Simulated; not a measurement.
# PdCa2O2, r2SCAN: a self-consistent calculation at fixed positions

Program: an electronic-structure code (development build), plane waves with its own PAW datasets. The cell is a known structure type with other elements put in, at an estimated volume. It was generated, and needn't be a real material.

## Input

Lengths are in Å, energies in eV and positions fractional. Keys for the starting density, mixing and convergence are left out.

```yaml
crystal:
  lattice:
    - [0.0, 3.468959, 0.0]
    - [4.360977, 0.0, 0.0]
    - [2.180489, 1.73448, -5.453554]
  atoms:
    - { symbol: Pd, position: [0.0, 0.0, 0.0] }
    - { symbol: Ca, position: [0.265, 0.265, 0.47] }
    - { symbol: Ca, position: [0.735, 0.735, 0.53] }
    - { symbol: O, position: [0.643, 0.143, 0.714] }
    - { symbol: O, position: [0.357, 0.857, 0.286] }
kpoints:
  mp_grid: { grid: [5, 5, 4], shift: [0.0, 0.0, 0.5] }
magnetization:
  spin_polarized: false
scf:
  occupations: { method: methfessel_paxton, width: 0.011 }
  lower_state_search: "off"
hamiltonian:
  pseudopotentials: { kind: paw }
  xc: r2scan
basis:
  ecutwfc: 500
```

## Result

- Free energy: -11767.5433 eV per cell, -2353.5087 eV per atom (its zero depends on the PAW datasets)
- Energy extrapolated to zero smearing: -11767.5433 eV per cell
- Valence electrons: 50
- k-points at the start of the run: 50
- Spin: not polarised

Electrons near each atom are the smooth valence density's integral over a sphere (radii in Å: Pd 1.40, Ca 1.40, O 0.95). The spheres may overlap, only waves up to 11 Å⁻¹ are summed, and the values aren't ionic charges.

| Atom | Electrons |
|---|---|
| Pd 1 | 17.16 |
| Ca 2 | 8.87 |
| Ca 3 | 8.87 |
| O 4 | 5.69 |
| O 5 | 5.69 |

Long-wave Fourier components of the smooth valence density, as its integral over the cell times exp(-iG·r), in electrons:

| h k l | d, Å | Re | Im |
|---|---|---|---|
| 0 0 1 | 5.454 | -2.51 | 0.00 |
| 0 1 0 | 4.049 | 19.3 | 0.00 |
| 0 1 1 | 4.049 | 19.3 | 0.00 |
| 1 0 0 | 3.306 | 5.51 | 0.00 |
| 1 0 1 | 3.306 | 5.51 | 0.00 |
| 0 1 2 | 2.792 | 5.99 | 0.00 |
| 0 1 -1 | 2.792 | 5.99 | 0.00 |
| 0 0 2 | 2.727 | 13.0 | 0.00 |
| 1 -1 0 | 2.715 | 12.7 | 0.00 |
| 1 1 1 | 2.715 | 12.7 | 0.00 |
| 1 0 2 | 2.510 | 20.0 | 0.00 |
| 1 0 -1 | 2.510 | 20.0 | 0.00 |
| 1 1 0 | 2.430 | 2.36 | 0.00 |
| 1 1 2 | 2.430 | 2.36 | 0.00 |

This state isn't known to be the ground state.
